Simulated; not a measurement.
# F15Fe4La4, revPBE: a self-consistent calculation at fixed positions

Program: an electronic-structure code (development build), plane waves with its own PAW datasets. The cell is a crystal's, with a point defect. It was generated, and needn't be a real material.

## Input

Lengths are in Å, energies in eV and positions fractional. Keys for the starting density, mixing and convergence are left out.

```yaml
crystal:
  lattice:
    - [-5.306674, -0.166364, 3.911265]
    - [5.815094, -0.271194, 4.610823]
    - [0.060292, 7.187629, 1.746807]
  atoms:
    - { symbol: F, position: [0.051697, 0.060852, 0.827093], spin: 0.0 }
    - { symbol: F, position: [0.535013, 0.561793, 0.841832], spin: 0.0 }
    - { symbol: F, position: [0.194857, 0.737231, 0.14124], spin: 0.0 }
    - { symbol: F, position: [0.46932, 0.240752, 0.668781], spin: 0.0 }
    - { symbol: F, position: [0.987555, 0.713599, 0.668729], spin: 0.0 }
    - { symbol: F, position: [0.057085, 0.2921, 0.336307], spin: 0.0 }
    - { symbol: F, position: [0.562145, 0.786287, 0.32302], spin: 0.0 }
    - { symbol: Fe, position: [0.309986, 0.301914, 0.793329], spin: 4.0 }
    - { symbol: Fe, position: [0.795308, 0.798582, 0.841846], spin: -4.0 }
    - { symbol: Fe, position: [0.951377, 0.474951, 0.158169], spin: 4.0 }
    - { symbol: Fe, position: [0.453573, 0.953702, 0.204461], spin: -4.0 }
    - { symbol: La, position: [0.853816, 0.299491, 0.694338], spin: 0.0 }
    - { symbol: La, position: [0.362537, 0.778438, 0.697244], spin: 0.0 }
    - { symbol: La, position: [0.429956, 0.397155, 0.284835], spin: 0.0 }
    - { symbol: La, position: [0.914756, 0.90514, 0.301137], spin: 0.0 }
    - { symbol: F, position: [0.215223, 0.415718, 0.671257], spin: 0.0 }
    - { symbol: F, position: [0.754079, 0.95645, 0.576278], spin: 0.0 }
    - { symbol: F, position: [0.333991, 0.007878, 0.430494], spin: 0.0 }
    - { symbol: F, position: [0.832923, 0.512549, 0.375451], spin: 0.0 }
    - { symbol: F, position: [0.327516, 0.149048, 0.085761], spin: 0.0 }
    - { symbol: F, position: [0.83214, 0.635764, 0.056885], spin: 0.0 }
    - { symbol: F, position: [0.09809, 0.395953, 0.932459], spin: 0.0 }
    - { symbol: F, position: [0.615321, 0.914077, 0.966735], spin: 0.0 }
kpoints:
  mp_grid: { grid: [3, 3, 3], shift: [0.0, 0.5, 0.5] }
magnetization:
  spin_polarized: true
scf:
  occupations: { method: fermi_dirac }
hamiltonian:
  pseudopotentials: { kind: paw }
  xc: revpbe
total_charge: -1
basis:
  ecutwfc: 420
```

## Result

- Free energy: -55106.6266 eV per cell, -2395.9403 eV per atom (its zero depends on the PAW datasets)
- Energy extrapolated to zero smearing: -55106.3616 eV per cell
- Valence electrons: 214
- k-points at the start of the run: 14
- Spin: collinear

Electrons near each atom are the smooth valence density's integral over a sphere (radii in Å: F 0.96, Fe 1.40, La 1.40). The spheres may overlap, only waves up to 11 Å⁻¹ are summed, and the values aren't ionic charges. The spin moments are the program's own, from other spheres that don't overlap.

| Atom | Electrons | Spin moment, μB |
|---|---|---|
| F 1 | 6.72 | 0.02 |
| F 2 | 6.73 | 0.00 |
| F 3 | 6.71 | 0.00 |
| F 4 | 7.05 | 0.07 |
| F 5 | 6.74 | -0.02 |
| F 6 | 6.74 | 0.01 |
| F 7 | 6.83 | -0.04 |
| Fe 8 | 19.60 | 1.86 |
| Fe 9 | 16.00 | -2.70 |
| Fe 10 | 16.55 | 2.62 |
| Fe 11 | 16.25 | -2.66 |
| La 12 | 8.23 | -0.05 |
| La 13 | 8.23 | -0.02 |
| La 14 | 8.21 | -0.21 |
| La 15 | 8.23 | 0.10 |
| F 16 | 7.24 | 0.05 |
| F 17 | 6.75 | -0.02 |
| F 18 | 6.76 | -0.04 |
| F 19 | 6.79 | 0.04 |
| F 20 | 6.73 | -0.01 |
| F 21 | 6.85 | 0.02 |
| F 22 | 6.79 | 0.04 |
| F 23 | 6.77 | -0.06 |

Long-wave Fourier components of the smooth valence density, as its integral over the cell times exp(-iG·r), in electrons:

| h k l | d, Å | Re | Im |
|---|---|---|---|
| 0 0 1 | 7.268 | 16.8 | 5.65 |
| 0 1 0 | 7.085 | -2.80 | 6.12 |
| 1 0 0 | 6.298 | 2.33 | -5.05 |
| 1 -1 0 | 5.530 | 8.71 | 2.86 |
| 0 1 1 | 5.509 | 3.44 | 2.84 |
| 1 0 1 | 5.145 | 6.34 | 1.23 |
| 0 1 -1 | 4.727 | -17.1 | 12.1 |
| 1 0 -1 | 4.449 | 2.30 | -0.63 |
| 1 -1 1 | 4.420 | -7.11 | 40.4 |
| 1 -1 -1 | 4.381 | 16.7 | -42.4 |
| 1 1 0 | 4.168 | -62.8 | -0.18 |
| 1 1 1 | 3.946 | -52.0 | 9.33 |
| 0 0 2 | 3.634 | -47.7 | 1.15 |
| 0 2 0 | 3.543 | -1.23 | 39.0 |

This state isn't known to be the ground state.
